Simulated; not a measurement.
# HgICa2, PBE with spin-orbit coupling: a self-consistent calculation at fixed positions

Program: an electronic-structure code (development build), plane waves with its own PAW datasets. The cell is a known structure type with other elements put in, then strained and with its atoms displaced. It was generated, and needn't be a real material.

## Input

Lengths are in Å, energies in eV and positions fractional. Keys for the starting density, mixing and convergence are left out.

```yaml
crystal:
  lattice:
    - [2.380991, 3.829434, 0.163007]
    - [-2.285571, 3.774343, 0.092689]
    - [-2.198556, 1.489205, 7.525621]
  atoms:
    - { symbol: Hg, position: [0.497321, 0.996978, 0.502203] }
    - { symbol: I, position: [0.980262, 0.010754, 0.998682] }
    - { symbol: Ca, position: [0.231495, 0.544192, 0.689922] }
    - { symbol: Ca, position: [0.775724, 0.4574, 0.298849] }
kpoints:
  mp_grid: { grid: [5, 5, 3], shift: [0.0, 0.5, 0.0] }
magnetization:
  noncollinear: true
  spin_orbit: true
scf:
  occupations: { method: fermi_dirac }
hamiltonian:
  pseudopotentials: { kind: paw_fr }
  xc: pbe
basis:
  ecutwfc: 420
```

## Result

- Free energy: -25006.8597 eV per cell, -6251.7149 eV per atom (its zero depends on the PAW datasets)
- Energy extrapolated to zero smearing: -25006.8114 eV per cell
- Valence electrons: 57
- k-points at the start of the run: 38
- Spin: spinor wavefunctions, with every site's spin moment under 0.01 μB

Electrons near each atom are the smooth valence density's integral over a sphere (radii in Å: Hg 1.40, I 1.40, Ca 1.40). The spheres may overlap, only waves up to 11 Å⁻¹ are summed, and the values aren't ionic charges.

| Atom | Electrons |
|---|---|
| Hg 1 | 18.75 |
| I 2 | 15.13 |
| Ca 3 | 8.44 |
| Ca 4 | 8.41 |

Long-wave Fourier components of the smooth valence density, as its integral over the cell times exp(-iG·r), in electrons:

| h k l | d, Å | Re | Im |
|---|---|---|---|
| 0 0 1 | 7.503 | -9.02 | 0.18 |
| 1 0 0 | 3.994 | -0.90 | 1.24 |
| 0 1 1 | 3.881 | -1.75 | -0.78 |
| 0 0 2 | 3.752 | 16.5 | -0.94 |
| 1 0 -1 | 3.711 | 13.7 | 2.58 |
| 0 1 0 | 3.703 | 13.9 | -0.46 |
| 1 1 0 | 3.702 | -0.91 | 0.10 |
| 1 1 1 | 3.670 | 13.6 | 0.99 |
| 1 0 1 | 3.366 | 35.4 | 1.64 |
| 0 1 2 | 3.238 | 34.8 | 0.04 |
| 1 1 -1 | 3.054 | 32.8 | 0.50 |
| 1 1 2 | 3.001 | 3.57 | 0.89 |
| 0 1 -1 | 2.949 | 4.08 | -1.42 |
| 1 0 -2 | 2.910 | 3.33 | 0.00 |

This state isn't known to be the ground state.
